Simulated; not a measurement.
# N, r2SCAN: a self-consistent calculation at fixed positions

Program: an electronic-structure code (development build), plane waves with its own PAW datasets. The system is an isolated atom, molecule or cluster in a periodic box.

## Input

Lengths are in Å, energies in eV and positions fractional. Keys for the starting density, mixing and convergence are left out.

```yaml
crystal:
  lattice:
    - [7.045098, 0.0, 0.0]
    - [0.0, 7.045098, 0.0]
    - [0.0, 0.0, 7.045098]
  atoms:
    - { symbol: "N", position: [0.5, 0.5, 0.5], spin: 3.0 }
kpoints:
  mp_grid: { grid: [1, 1, 1], shift: [0.0, 0.0, 0.0] }
magnetization:
  spin_polarized: true
scf:
  occupations: { method: cold, width: 0.152 }
hamiltonian:
  pseudopotentials: { kind: paw }
  xc: r2scan
basis:
  ecutwfc: 500
```

## Result

- Free energy: -380.0208 eV per cell, -380.0208 eV per atom (its zero depends on the PAW datasets)
- Energy extrapolated to zero smearing: -380.0208 eV per cell
- Valence electrons: 5
- k-points at the start of the run: 1
- Spin: collinear
- Total spin moment of the cell: about 3.0 μB

Electrons near each atom are the smooth valence density's integral over a sphere (radii in Å: N 1.02). The spheres may overlap, only waves up to 11 Å⁻¹ are summed, and the values aren't ionic charges. The spin moments are the program's own, from other spheres that don't overlap.

| Atom | Electrons | Spin moment, μB |
|---|---|---|
| N 1 | 4.05 | 3.00 |

Long-wave Fourier components of the smooth valence density, as its integral over the cell times exp(-iG·r), in electrons:

| h k l | d, Å | Re | Im |
|---|---|---|---|
| 0 0 1 | 7.045 | -4.58 | 0.00 |
| 0 1 0 | 7.045 | -4.58 | 0.00 |
| 1 0 0 | 7.045 | -4.58 | 0.00 |
| 0 1 1 | 4.982 | 4.20 | 0.00 |
| 0 1 -1 | 4.982 | 4.20 | 0.00 |
| 1 0 1 | 4.982 | 4.20 | 0.00 |
| 1 0 -1 | 4.982 | 4.20 | 0.00 |
| 1 1 0 | 4.982 | 4.20 | 0.00 |
| 1 -1 0 | 4.982 | 4.20 | 0.00 |
| 1 1 1 | 4.067 | -3.86 | 0.00 |
| 1 1 -1 | 4.067 | -3.86 | 0.00 |
| 1 -1 1 | 4.067 | -3.86 | 0.00 |
| 1 -1 -1 | 4.067 | -3.86 | 0.00 |
| 0 0 2 | 3.522 | 3.56 | 0.00 |

This state isn't known to be the ground state.
